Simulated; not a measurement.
# La3Li4N6Sn2, r2SCAN: a self-consistent calculation at fixed positions

Program: an electronic-structure code (development build), plane waves with its own PAW datasets. The cell is a known structure type with other elements put in, then strained and with its atoms displaced. It was generated, and needn't be a real material.

## Input

Lengths are in Å, energies in eV and positions fractional. Keys for the starting density, mixing and convergence are left out.

```yaml
crystal:
  lattice:
    - [2.995925, 5.167481, 0.10931]
    - [3.078924, -5.218335, -0.049786]
    - [0.078231, -0.101371, -6.421207]
  atoms:
    - { symbol: La, position: [0.980916, 0.002257, 0.001143] }
    - { symbol: Li, position: [0.557189, 0.175631, 0.894641] }
    - { symbol: Li, position: [0.798616, 0.438847, 0.112804] }
    - { symbol: Li, position: [0.443193, 0.832291, 0.103054] }
    - { symbol: Li, position: [0.149455, 0.549653, 0.862981] }
    - { symbol: La, position: [0.171917, 0.820586, 0.478947] }
    - { symbol: La, position: [0.824519, 0.213503, 0.505137] }
    - { symbol: "N", position: [0.550402, 0.856645, 0.800434] }
    - { symbol: "N", position: [0.174523, 0.498083, 0.202425] }
    - { symbol: "N", position: [0.4411, 0.12735, 0.20947] }
    - { symbol: "N", position: [0.838172, 0.531583, 0.797946] }
    - { symbol: "N", position: [0.302828, 0.309449, 0.644277] }
    - { symbol: "N", position: [0.696205, 0.704185, 0.364952] }
    - { symbol: Sn, position: [0.602107, 0.592228, 0.6621] }
    - { symbol: Sn, position: [0.414526, 0.414252, 0.334877] }
kpoints:
  mp_grid: { grid: [4, 4, 3], shift: [0.5, 0.0, 0.5] }
magnetization:
  spin_polarized: false
scf:
  occupations: { method: fermi_dirac }
  lower_state_search: "off"
hamiltonian:
  pseudopotentials: { kind: paw }
  xc: r2scan
basis:
  ecutwfc: 500
```

## Result

- Free energy: -34001.8961 eV per cell, -2266.7931 eV per atom (its zero depends on the PAW datasets)
- Energy extrapolated to zero smearing: -34001.8121 eV per cell
- Valence electrons: 103
- k-points at the start of the run: 24
- Spin: not polarised

Electrons near each atom are the smooth valence density's integral over a sphere (radii in Å: La 1.40, Li 1.40, N 1.02, Sn 1.40). The spheres may overlap, only waves up to 11 Å⁻¹ are summed, and the values aren't ionic charges.

| Atom | Electrons |
|---|---|
| La 1 | 8.25 |
| Li 2 | 3.42 |
| Li 3 | 3.31 |
| Li 4 | 3.70 |
| Li 5 | 3.49 |
| La 6 | 8.37 |
| La 7 | 8.34 |
| N 8 | 4.90 |
| N 9 | 4.94 |
| N 10 | 4.93 |
| N 11 | 5.08 |
| N 12 | 5.12 |
| N 13 | 5.21 |
| Sn 14 | 13.95 |
| Sn 15 | 13.75 |

Long-wave Fourier components of the smooth valence density, as its integral over the cell times exp(-iG·r), in electrons:

| h k l | d, Å | Re | Im |
|---|---|---|---|
| 0 0 1 | 6.419 | -13.7 | -0.61 |
| 0 1 0 | 5.280 | -14.8 | 0.82 |
| 1 0 0 | 5.206 | -13.7 | 1.84 |
| 1 -1 0 | 5.191 | 14.4 | -1.11 |
| 0 1 1 | 4.114 | 2.66 | -0.80 |
| 1 -1 -1 | 4.099 | -7.56 | 1.09 |
| 1 0 -1 | 4.071 | 20.2 | -0.67 |
| 0 1 -1 | 4.043 | 18.0 | 1.19 |
| 1 0 1 | 4.016 | -4.59 | 1.32 |
| 1 -1 1 | 3.976 | -9.00 | 2.03 |
| 0 0 2 | 3.210 | -7.59 | 1.23 |
| 1 1 0 | 3.037 | 1.74 | -0.61 |
| 1 -2 0 | 3.028 | -9.80 | -0.63 |
| 2 -1 0 | 2.986 | -10.1 | 1.41 |

This state isn't known to be the ground state.
